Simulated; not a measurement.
# MnNdSi2, PBE: a self-consistent calculation at fixed positions

Program: an electronic-structure code (development build), plane waves with its own PAW datasets. The cell is a crystal's, with a point defect. It was generated, and needn't be a real material.

## Input

Lengths are in Å, energies in eV and positions fractional. Keys for the starting density, mixing and convergence are left out.

```yaml
crystal:
  lattice:
    - [0.007604, 3.967632, -0.021184]
    - [4.010873, 0.007604, -0.012195]
    - [2.025248, 2.01543, -5.285804]
  atoms:
    - { symbol: Mn, position: [0.724981, 0.249899, 0.497842] }
    - { symbol: Nd, position: [0.992978, 0.972424, 0.980521] }
    - { symbol: Si, position: [0.374336, 0.368794, 0.225661] }
    - { symbol: Si, position: [0.640919, 0.62686, 0.737343] }
kpoints:
  mp_grid: { grid: [5, 5, 4], shift: [0.0, 0.5, 0.0] }
magnetization:
  spin_polarized: false
scf:
  occupations: { method: fermi_dirac }
  lower_state_search: "off"
hamiltonian:
  pseudopotentials: { kind: paw }
  xc: pbe
basis:
  ecutwfc: 420
```

## Result

- Free energy: -12500.1239 eV per cell, -3125.0310 eV per atom (its zero depends on the PAW datasets)
- Energy extrapolated to zero smearing: -12499.7908 eV per cell
- Valence electrons: 37
- k-points at the start of the run: 51
- Spin: not polarised

Electrons near each atom are the smooth valence density's integral over a sphere (radii in Å: Mn 1.40, Nd 1.40, Si 1.40). The spheres may overlap, only waves up to 11 Å⁻¹ are summed, and the values aren't ionic charges.

| Atom | Electrons |
|---|---|
| Mn 1 | 14.57 |
| Nd 2 | 11.53 |
| Si 3 | 3.31 |
| Si 4 | 3.39 |

Long-wave Fourier components of the smooth valence density, as the integral over the cell of the density times exp(-iG·r), in electrons:

| h k l | d, Å | Re | Im |
|---|---|---|---|
| 0 0 1 | 5.269 | -2.53 | 1.14 |
| 0 1 1 | 3.756 | 5.14 | 13.8 |
| 0 1 0 | 3.741 | 5.73 | -10.3 |
| 1 0 1 | 3.726 | 7.40 | -10.3 |
| 1 0 0 | 3.700 | 4.02 | 12.0 |
| 1 1 1 | 2.826 | -2.56 | 0.41 |
| 1 -1 0 | 2.815 | -2.31 | -2.42 |
| 0 1 2 | 2.650 | 6.09 | -6.96 |
| 1 0 2 | 2.644 | 4.34 | 11.0 |
| 0 1 -1 | 2.635 | 6.45 | 9.56 |
| 0 0 2 | 2.634 | 13.5 | 1.25 |
| 1 0 -1 | 2.616 | 7.66 | -9.81 |
| 1 1 2 | 2.503 | 13.6 | 3.92 |
| 1 -1 1 | 2.486 | 14.0 | 1.50 |

This state isn't known to be the ground state. Spin polarisation was switched off, and a magnetic state may lie much lower.
